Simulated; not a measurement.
# BIr, r2SCAN: a self-consistent calculation at fixed positions

Program: an electronic-structure code (development build), plane waves with its own PAW datasets. The system is an isolated atom, molecule or cluster in a periodic box.

## Input

Lengths are in Å, energies in eV and positions fractional. Keys for the starting density, mixing and convergence are left out.

```yaml
crystal:
  lattice:
    - [13.673213, 0.0, 0.0]
    - [0.0, 11.199114, 0.0]
    - [0.0, 0.0, 11.997892]
  atoms:
    - { symbol: B, position: [0.667836, 0.744485, 0.546418] }
    - { symbol: Ir, position: [0.505501, 0.911296, 0.49232] }
kpoints:
  mp_grid: { grid: [1, 1, 1], shift: [0.0, 0.0, 0.0] }
magnetization:
  spin_polarized: false
scf:
  occupations: { method: fermi_dirac }
  lower_state_search: "off"
hamiltonian:
  pseudopotentials: { kind: paw }
  xc: r2scan
basis:
  ecutwfc: 500
```

## Result

- Free energy: -12092.0242 eV per cell, -6046.0121 eV per atom (its zero depends on the PAW datasets)
- Energy extrapolated to zero smearing: -12091.7998 eV per cell
- Valence electrons: 20
- k-points at the start of the run: 1
- Spin: not polarised

Electrons near each atom are the smooth valence density's integral over a sphere (radii in Å: B 1.15, Ir 1.40). The spheres may overlap, only waves up to 11 Å⁻¹ are summed, and the values aren't ionic charges.

| Atom | Electrons |
|---|---|
| B 1 | 1.80 |
| Ir 2 | 15.35 |

Long-wave Fourier components of the smooth valence density, as its integral over the cell times exp(-iG·r), in electrons:

| h k l | d, Å | Re | Im |
|---|---|---|---|
| 1 0 0 | 13.673 | -17.9 | 2.99 |
| 0 0 1 | 11.998 | -19.0 | 0.00 |
| 0 1 0 | 11.199 | 13.8 | 11.4 |
| 1 0 1 | 9.018 | 16.6 | -2.34 |
| 1 0 -1 | 9.018 | 17.8 | -3.14 |
| 1 1 0 | 8.664 | -16.0 | -9.28 |
| 1 -1 0 | 8.664 | -10.9 | 10.1 |
| 0 1 1 | 8.187 | -13.6 | -11.4 |
| 0 1 -1 | 8.187 | -12.9 | -10.1 |
| 1 1 1 | 7.024 | 15.2 | 8.88 |
| 1 1 -1 | 7.024 | 15.2 | 8.82 |
| 1 -1 1 | 7.024 | 10.8 | -8.45 |
| 1 -1 -1 | 7.024 | 10.5 | -10.9 |
| 2 0 0 | 6.837 | 14.0 | -3.14 |

This state isn't known to be the ground state.
